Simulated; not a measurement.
# OsO2Cs2Cl4, PBE with spin-orbit coupling: a self-consistent calculation at fixed positions

Program: an electronic-structure code (development build), plane waves with its own PAW datasets. The cell is a known structure type with other elements put in, at an estimated volume. It was generated, and needn't be a real material. It carries a charge of -1 e.

## Input

Lengths are in Å, energies in eV and positions fractional. Keys for the starting density, mixing and convergence are left out.

```yaml
crystal:
  lattice:
    - [-3.571525, 3.571525, 4.470793]
    - [3.571525, -3.571525, 4.470793]
    - [3.571525, 3.571525, -4.470793]
  atoms:
    - { symbol: Os, position: [0.0, 0.0, 0.0] }
    - { symbol: O, position: [0.212, 0.212, 0.0] }
    - { symbol: O, position: [0.788, 0.788, 0.0] }
    - { symbol: Cs, position: [0.75, 0.25, 0.5] }
    - { symbol: Cs, position: [0.25, 0.75, 0.5] }
    - { symbol: Cl, position: [0.23, 0.23, 0.46] }
    - { symbol: Cl, position: [0.23, 0.77, 0.0] }
    - { symbol: Cl, position: [0.77, 0.77, 0.54] }
    - { symbol: Cl, position: [0.77, 0.23, 0.0] }
kpoints:
  mp_grid: { grid: [3, 3, 4], shift: [0.5, 0.5, 0.0] }
magnetization:
  noncollinear: true
  spin_orbit: true
scf:
  occupations: { method: fermi_dirac, width: 0.0363 }
hamiltonian:
  pseudopotentials: { kind: paw_fr }
  xc: pbe
total_charge: -1
basis:
  ecutwfc: 420
```

## Result

- Free energy: -28216.8581 eV per cell, -3135.2065 eV per atom (its zero depends on the PAW datasets)
- Energy extrapolated to zero smearing: -28216.8363 eV per cell
- Valence electrons: 75
- k-points at the start of the run: 14
- Spin: spinor wavefunctions, with every site's spin moment under 0.01 μB

Electrons near each atom are the smooth valence density's integral over a sphere (radii in Å: Os 1.40, O 0.95, Cs 1.40, Cl 1.28). The spheres may overlap, only waves up to 11 Å⁻¹ are summed, and the values aren't ionic charges.

| Atom | Electrons |
|---|---|
| Os 1 | 15.40 |
| O 2 | 5.57 |
| O 3 | 5.57 |
| Cs 4 | 6.74 |
| Cs 5 | 6.74 |
| Cl 6 | 6.35 |
| Cl 7 | 6.35 |
| Cl 8 | 6.35 |
| Cl 9 | 6.35 |

Long-wave Fourier components of the smooth valence density, as the integral over the cell of the density times exp(-iG·r), in electrons:

| h k l | d, Å | Re | Im |
|---|---|---|---|
| 0 1 0 | 5.581 | 18.7 | 0.00 |
| 0 1 -1 | 5.581 | 18.7 | 0.00 |
| 1 0 0 | 5.581 | 18.7 | 0.00 |
| 1 0 -1 | 5.581 | 18.7 | 0.00 |
| 0 0 1 | 5.051 | 12.4 | 0.00 |
| 1 -1 0 | 5.051 | 12.4 | 0.00 |
| 1 1 -1 | 4.471 | 12.6 | 0.00 |
| 1 -1 1 | 3.571 | 11.5 | 0.00 |
| 1 -1 -1 | 3.571 | 11.5 | 0.00 |
| 0 2 -1 | 3.348 | 8.87 | 0.00 |
| 1 1 0 | 3.348 | 8.87 | 0.00 |
| 1 1 -2 | 3.348 | 8.87 | 0.00 |
| 2 0 -1 | 3.348 | 8.87 | 0.00 |
| 0 1 1 | 3.008 | 9.28 | 0.00 |

A later search on this cell and these settings reached a state 11 meV per atom lower, so the state above isn't the ground state.
